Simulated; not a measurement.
# Cs2RuBr4, r2SCAN: a self-consistent calculation at fixed positions

Program: an electronic-structure code (development build), plane waves with its own PAW datasets. The cell is a known structure type with other elements put in, then strained and with its atoms displaced. It was generated, and needn't be a real material.

## Input

Lengths are in Å, energies in eV and positions fractional. Keys for the starting density, mixing and convergence are left out.

```yaml
crystal:
  lattice:
    - [7.467864, 0.099565, 0.102696]
    - [0.099565, 7.483879, 0.045479]
    - [0.064799, 0.028696, 4.730988]
  atoms:
    - { symbol: Cs, position: [0.010088, 0.486518, 0.51121] }
    - { symbol: Cs, position: [0.518619, 0.000829, 0.490772] }
    - { symbol: Ru, position: [0.99005, 0.027199, 0.998713] }
    - { symbol: Br, position: [0.239026, 0.210579, 0.997835] }
    - { symbol: Br, position: [0.77646, 0.231127, 0.028311] }
    - { symbol: Br, position: [0.766985, 0.774443, 0.984831] }
    - { symbol: Br, position: [0.211915, 0.807916, 0.974077] }
kpoints:
  mp_grid: { grid: [3, 3, 4], shift: [0.0, 0.5, 0.5] }
magnetization:
  spin_polarized: false
scf:
  occupations: { method: fermi_dirac, width: 0.0198 }
  lower_state_search: "off"
hamiltonian:
  pseudopotentials: { kind: paw }
  xc: r2scan
basis:
  ecutwfc: 500
```

## Result

- Free energy: -28439.9734 eV per cell, -4062.8533 eV per atom (its zero depends on the PAW datasets)
- Energy extrapolated to zero smearing: -28439.9580 eV per cell
- Valence electrons: 62
- k-points at the start of the run: 18
- Spin: not polarised

Electrons near each atom are the smooth valence density's integral over a sphere (radii in Å: Cs 1.40, Ru 1.40, Br 1.40). The spheres may overlap, only waves up to 11 Å⁻¹ are summed, and the values aren't ionic charges.

| Atom | Electrons |
|---|---|
| Cs 1 | 6.70 |
| Cs 2 | 6.71 |
| Ru 3 | 15.39 |
| Br 4 | 6.27 |
| Br 5 | 6.39 |
| Br 6 | 6.15 |
| Br 7 | 6.26 |

Long-wave Fourier components of the smooth valence density, as its integral over the cell times exp(-iG·r), in electrons:

| h k l | d, Å | Re | Im |
|---|---|---|---|
| 0 1 0 | 7.481 | 19.8 | -3.32 |
| 1 0 0 | 7.464 | 18.2 | 1.37 |
| 1 1 0 | 5.355 | 1.39 | -2.05 |
| 1 -1 0 | 5.216 | 2.24 | 2.46 |
| 0 0 1 | 4.729 | 21.5 | 0.64 |
| 1 0 1 | 4.045 | 15.4 | 1.29 |
| 0 1 1 | 4.019 | 13.5 | -2.00 |
| 0 1 -1 | 3.977 | 16.8 | -1.46 |
| 1 0 -1 | 3.947 | 12.9 | -0.26 |
| 0 2 0 | 3.741 | 5.08 | -2.14 |
| 2 0 0 | 3.732 | 4.59 | -0.36 |
| 1 1 1 | 3.595 | 19.2 | -2.89 |
| 1 -1 1 | 3.523 | 19.6 | 0.57 |
| 1 1 -1 | 3.497 | 18.6 | -1.98 |

This state isn't known to be the ground state.
